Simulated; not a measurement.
# O11Cu6Lu2Ba4C, PBE: a self-consistent calculation at fixed positions

Program: an electronic-structure code (development build), plane waves with its own PAW datasets. The cell is a crystal's, with a point defect. It was generated, and needn't be a real material.

## Input

Lengths are in Å, energies in eV and positions fractional. Keys for the starting density, mixing and convergence are left out.

```yaml
crystal:
  lattice:
    - [7.741762, -0.094277, 0.126101]
    - [-0.047138, 3.756702, 0.070375]
    - [4.065308, 0.169875, 11.237845]
  atoms:
    - { symbol: O, position: [0.410718, 0.020379, 0.159852] }
    - { symbol: O, position: [0.908819, 0.997592, 0.15864] }
    - { symbol: O, position: [0.078228, 0.980631, 0.843232] }
    - { symbol: O, position: [0.570056, 0.011985, 0.845229] }
    - { symbol: Cu, position: [0.323135, 0.027586, 0.35676] }
    - { symbol: Cu, position: [0.824089, 0.97951, 0.37009] }
    - { symbol: Cu, position: [0.194009, 0.998044, 0.623856] }
    - { symbol: Cu, position: [0.684337, 0.032108, 0.620108] }
    - { symbol: Lu, position: [0.004911, 0.508994, 0.490486] }
    - { symbol: Lu, position: [0.507265, 0.539582, 0.493247] }
    - { symbol: Ba, position: [0.181852, 0.501081, 0.179601] }
    - { symbol: Ba, position: [0.676805, 0.48943, 0.197581] }
    - { symbol: Ba, position: [0.343876, 0.520644, 0.800347] }
    - { symbol: Ba, position: [0.845746, 0.501272, 0.825488] }
    - { symbol: Cu, position: [0.005039, 0.944052, 0.003149] }
    - { symbol: Cu, position: [0.511959, 0.998845, 0.002227] }
    - { symbol: O, position: [0.314529, 0.508189, 0.376932] }
    - { symbol: O, position: [0.819194, 0.487665, 0.368848] }
    - { symbol: C, position: [0.077763, 0.966308, 0.393672] }
    - { symbol: O, position: [0.569732, 0.96611, 0.373465] }
    - { symbol: O, position: [0.199903, 0.467529, 0.613839] }
    - { symbol: O, position: [0.70555, 0.460251, 0.631724] }
    - { symbol: O, position: [0.438741, 0.975942, 0.628743] }
    - { symbol: O, position: [0.94179, 0.010568, 0.608551] }
kpoints:
  mp_grid: { grid: [3, 5, 2], shift: [0.0, 0.5, 0.5] }
magnetization:
  spin_polarized: false
scf:
  occupations: { method: fermi_dirac }
  lower_state_search: "off"
hamiltonian:
  pseudopotentials: { kind: paw }
  xc: pbe
basis:
  ecutwfc: 420
```

## Result

- Free energy: -99512.6289 eV per cell, -4146.3595 eV per atom (its zero depends on the PAW datasets)
- Energy extrapolated to zero smearing: -99512.4884 eV per cell
- Valence electrons: 274
- k-points at the start of the run: 15
- Spin: not polarised

Electrons near each atom are the smooth valence density's integral over a sphere (radii in Å: O 0.95, Cu 1.40, Lu 1.40, Ba 1.40, C 1.06). The spheres may overlap, only waves up to 11 Å⁻¹ are summed, and the values aren't ionic charges.

| Atom | Electrons |
|---|---|
| O 1 | 5.71 |
| O 2 | 5.70 |
| O 3 | 5.68 |
| O 4 | 5.66 |
| Cu 5 | 19.64 |
| Cu 6 | 19.40 |
| Cu 7 | 19.46 |
| Cu 8 | 19.97 |
| Lu 9 | 23.44 |
| Lu 10 | 23.17 |
| Ba 11 | 7.47 |
| Ba 12 | 7.51 |
| Ba 13 | 7.47 |
| Ba 14 | 7.44 |
| Cu 15 | 19.42 |
| Cu 16 | 19.45 |
| O 17 | 5.74 |
| O 18 | 5.74 |
| C 19 | 3.91 |
| O 20 | 5.77 |
| O 21 | 5.76 |
| O 22 | 5.82 |
| O 23 | 5.74 |
| O 24 | 5.65 |

Long-wave Fourier components of the smooth valence density, as its integral over the cell times exp(-iG·r), in electrons:

| h k l | d, Å | Re | Im |
|---|---|---|---|
| 0 0 1 | 11.164 | -67.7 | -4.47 |
| 1 0 1 | 7.389 | 2.63 | 0.14 |
| 1 0 0 | 7.234 | -2.72 | 0.89 |
| 0 0 2 | 5.582 | 47.3 | 1.21 |
| 1 0 2 | 5.458 | 1.17 | 3.51 |
| 1 0 -1 | 5.274 | 0.11 | -0.70 |
| 1 0 3 | 3.926 | -5.51 | -1.48 |
| 2 0 1 | 3.868 | 59.0 | -1.13 |
| 1 0 -2 | 3.811 | 6.81 | 3.09 |
| 0 1 0 | 3.754 | 53.8 | 7.55 |
| 0 0 3 | 3.721 | 28.1 | 2.28 |
| 2 0 2 | 3.695 | 33.1 | -3.29 |
| 2 0 0 | 3.617 | 25.9 | 1.93 |
| 0 1 1 | 3.600 | 32.7 | 3.65 |

This state isn't known to be the ground state.
